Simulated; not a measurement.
# Pr2Fe2Si4, r2SCAN: a self-consistent calculation at fixed positions

Program: an electronic-structure code (development build), plane waves with its own PAW datasets. The cell matches entry 1008440 of the Crystallography Open Database, at 0.986 times its volume per atom.

## Input

Lengths are in Å, energies in eV and positions fractional. Keys for the starting density, mixing and convergence are left out.

```yaml
crystal:
  lattice:
    - [2.04194463, 8.480316, 0.0]
    - [2.04194463, -8.480316, 0.0]
    - [0.0, 0.0, -3.99729449]
  atoms:
    - { symbol: Pr, position: [0.1044, 0.8956, 0.75] }
    - { symbol: Pr, position: [0.8956, 0.1044, 0.25] }
    - { symbol: Fe, position: [0.7509, 0.2491, 0.75] }
    - { symbol: Fe, position: [0.2491, 0.7509, 0.25] }
    - { symbol: Si, position: [0.4646, 0.5354, 0.75] }
    - { symbol: Si, position: [0.5354, 0.4646, 0.25] }
    - { symbol: Si, position: [0.3195, 0.6805, 0.75] }
    - { symbol: Si, position: [0.6805, 0.3195, 0.25] }
kpoints:
  mp_grid: { grid: [5, 5, 5], shift: [0.5, 0.5, 0.5] }
magnetization:
  spin_polarized: true
scf:
  occupations: { method: fermi_dirac }
hamiltonian:
  pseudopotentials: { kind: paw }
  xc: r2scan
basis:
  ecutwfc: 500
```

## Result

- Free energy: -25430.1214 eV per cell, -3178.7652 eV per atom (its zero depends on the PAW datasets)
- Energy extrapolated to zero smearing: -25430.0089 eV per cell
- Valence electrons: 74
- k-points at the start of the run: 27
- Spin: collinear
- Total spin moment of the cell: about 0.1 μB

Electrons near each atom are the smooth valence density's integral over a sphere (radii in Å: Pr 1.40, Fe 1.40, Si 1.40). The spheres may overlap, only waves up to 11 Å⁻¹ are summed, and the values aren't ionic charges. The spin moments are the program's own, from other spheres that don't overlap.

| Atom | Electrons | Spin moment, μB |
|---|---|---|
| Pr 1 | 10.50 | -2.08 |
| Pr 2 | 10.50 | -2.08 |
| Fe 3 | 15.93 | 2.40 |
| Fe 4 | 15.93 | 2.40 |
| Si 5 | 3.64 | 0.00 |
| Si 6 | 3.64 | 0.00 |
| Si 7 | 3.81 | -0.06 |
| Si 8 | 3.81 | -0.06 |

Long-wave Fourier components of the smooth valence density, as its integral over the cell times exp(-iG·r), in electrons:

| h k l | d, Å | Re | Im |
|---|---|---|---|
| 1 -1 0 | 8.480 | -22.9 | 0.00 |
| 2 -2 0 | 4.240 | 14.4 | 0.00 |
| 0 1 0 | 3.970 | 7.05 | 0.00 |
| 1 0 0 | 3.970 | 7.05 | 0.00 |
| 1 -1 1 | 3.616 | 9.33 | 0.00 |
| 1 -1 -1 | 3.616 | -9.33 | 0.00 |
| 1 -2 0 | 3.311 | -4.78 | 0.00 |
| 2 -1 0 | 3.311 | -4.78 | 0.00 |
| 2 -2 1 | 2.909 | 6.16 | 0.00 |
| 2 -2 -1 | 2.909 | -6.16 | 0.00 |
| 3 -3 0 | 2.827 | -27.0 | 0.00 |
| 0 1 1 | 2.817 | 13.8 | 0.00 |
| 0 1 -1 | 2.817 | -13.8 | 0.00 |
| 1 0 1 | 2.817 | -13.8 | 0.00 |

This state isn't known to be the ground state. An open f shell has many self-consistent states, and a run often ends in a higher one.
